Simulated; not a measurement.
# Cu2Te4Ga2, a composed functional: a self-consistent calculation at fixed positions

Program: an electronic-structure code (development build), plane waves with its own PAW datasets. The cell is a slab in vacuum. It was generated, and needn't be a real material.

## Input

Lengths are in Å, energies in eV and positions fractional. Keys for the starting density, mixing and convergence are left out.

```yaml
crystal:
  lattice:
    - [5.832057, 0.0, 0.0]
    - [-0.064057, 5.877176, 0.0]
    - [0.0, 0.0, 21.3435023]
  atoms:
    - { symbol: Cu, position: [0.48483, 0.421571, 0.60098753] }
    - { symbol: Cu, position: [0.938875, 0.414277, 0.46700037] }
    - { symbol: Te, position: [0.720667, 0.692023, 0.53170192] }
    - { symbol: Te, position: [0.698667, 0.194249, 0.40054757] }
    - { symbol: Te, position: [0.212321, 0.169544, 0.53165061] }
    - { symbol: Te, position: [0.21245, 0.683332, 0.39824767] }
    - { symbol: Ga, position: [0.952157, 0.924441, 0.60175233] }
    - { symbol: Ga, position: [0.441052, 0.933658, 0.47035445] }
kpoints:
  mp_grid: { grid: [3, 3, 1], shift: [0.0, 0.5, 0.0] }
magnetization:
  spin_polarized: false
scf:
  occupations: { method: fermi_dirac }
  lower_state_search: "off"
hamiltonian:
  pseudopotentials: { kind: paw }
  xc:
    exchange: { pbe: { weight: 1.0, kappa: 0.521, mu: 0.1198 } }
    correlation: { pbe: { weight: 1.0, beta: 0.074 } }
efield:
  axis: 3
  dipole_correction: true
basis:
  ecutwfc: 420
```

## Result

- Free energy: -48146.0183 eV per cell, -6018.2523 eV per atom (its zero depends on the PAW datasets)
- Energy extrapolated to zero smearing: -48145.9363 eV per cell
- Valence electrons: 128
- k-points at the start of the run: 5
- Spin: not polarised

Electrons near each atom are the smooth valence density's integral over a sphere (radii in Å: Cu 1.40, Te 1.40, Ga 1.40). The spheres may overlap, only waves up to 11 Å⁻¹ are summed, and the values aren't ionic charges.

| Atom | Electrons |
|---|---|
| Cu 1 | 18.20 |
| Cu 2 | 18.73 |
| Te 3 | 14.32 |
| Te 4 | 14.09 |
| Te 5 | 14.33 |
| Te 6 | 14.06 |
| Ga 7 | 11.96 |
| Ga 8 | 12.40 |

Long-wave Fourier components of the smooth valence density, as its integral over the cell times exp(-iG·r), in electrons:

| h k l | d, Å | Re | Im |
|---|---|---|---|
| 0 0 1 | 21.343 | -113 | 0.12 |
| 0 0 2 | 10.672 | 74.9 | -0.36 |
| 0 0 3 | 7.114 | -29.3 | 0.34 |
| 0 1 0 | 5.877 | -8.74 | -6.85 |
| 1 0 0 | 5.832 | -1.32 | 3.97 |
| 0 1 1 | 5.666 | 8.05 | 5.33 |
| 0 1 -1 | 5.666 | 6.97 | 7.15 |
| 1 0 1 | 5.625 | -0.74 | -7.98 |
| 1 0 -1 | 5.625 | 0.97 | 0.58 |
| 0 0 4 | 5.336 | -6.74 | 0.73 |
| 0 1 2 | 5.148 | -4.68 | -3.40 |
| 0 1 -2 | 5.148 | -3.85 | -5.70 |
| 1 0 2 | 5.117 | 3.97 | 10.3 |
| 1 0 -2 | 5.117 | 2.01 | -4.42 |

This state isn't known to be the ground state.
